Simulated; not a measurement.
# Fe2Sb2, LDA: a self-consistent calculation at fixed positions

Program: an electronic-structure code (development build), plane waves with its own PAW datasets. The cell is a known structure type with other elements put in, at an estimated volume. It was generated, and needn't be a real material.

## Input

Lengths are in Å, energies in eV and positions fractional. Keys for the starting density, mixing and convergence are left out.

```yaml
crystal:
  lattice:
    - [5.57156321, 2.78578161, 2.78578161]
    - [2.78578161, 5.57156321, 2.78578161]
    - [2.78578161, 2.78578161, 5.57156321]
  atoms:
    - { symbol: Fe, position: [0.0, 0.0, 0.0], spin: 5.0 }
    - { symbol: Fe, position: [0.5, 0.5, 0.5], spin: 5.0 }
    - { symbol: Sb, position: [0.25, 0.25, 0.25] }
    - { symbol: Sb, position: [0.75, 0.75, 0.75] }
kpoints:
  mp_grid: { grid: [5, 5, 5], shift: [0.5, 0.5, 0.5] }
magnetization:
  spin_polarized: true
scf:
  occupations: { method: fermi_dirac, width: 0.0509 }
hamiltonian:
  pseudopotentials: { kind: paw }
  xc: lda
basis:
  ecutwfc: 420
```

## Result

- Free energy: -21508.9413 eV per cell, -5377.2353 eV per atom (its zero depends on the PAW datasets)
- Energy extrapolated to zero smearing: -21508.8970 eV per cell
- Valence electrons: 62
- k-points at the start of the run: 19
- Spin: collinear
- Total spin moment of the cell: about 5.3 μB

Electrons near each atom are the smooth valence density's integral over a sphere (radii in Å: Fe 1.40, Sb 1.40). The spheres may overlap, only waves up to 11 Å⁻¹ are summed, and the values aren't ionic charges. The spin moments are the program's own, from other spheres that don't overlap.

| Atom | Electrons | Spin moment, μB |
|---|---|---|
| Fe 1 | 15.29 | 2.65 |
| Fe 2 | 15.29 | 2.65 |
| Sb 3 | 13.11 | -0.04 |
| Sb 4 | 13.11 | -0.04 |

Long-wave Fourier components of the smooth valence density, as its integral over the cell times exp(-iG·r), in electrons:

| h k l | d, Å | Re | Im |
|---|---|---|---|
| 2 2 2 | 3.217 | 4.93 | 0.00 |
| 1 0 1 | 3.217 | 4.92 | 0.00 |
| 1 1 0 | 3.217 | 4.92 | 0.00 |
| 0 1 1 | 3.217 | 4.92 | 0.00 |
| 1 1 2 | 2.786 | 38.3 | 0.00 |
| 1 2 1 | 2.786 | 38.3 | 0.00 |
| 2 1 1 | 2.786 | 38.3 | 0.00 |
| 3 2 3 | 1.970 | 28.0 | 0.00 |
| 2 3 3 | 1.970 | 28.0 | 0.00 |
| 3 3 2 | 1.970 | 28.0 | 0.00 |
| 0 1 -1 | 1.970 | 28.0 | 0.00 |
| 1 0 -1 | 1.970 | 28.0 | 0.00 |
| 1 -1 0 | 1.970 | 28.0 | 0.00 |
| 3 3 4 | 1.680 | 4.66 | 0.00 |

This state isn't known to be the ground state.
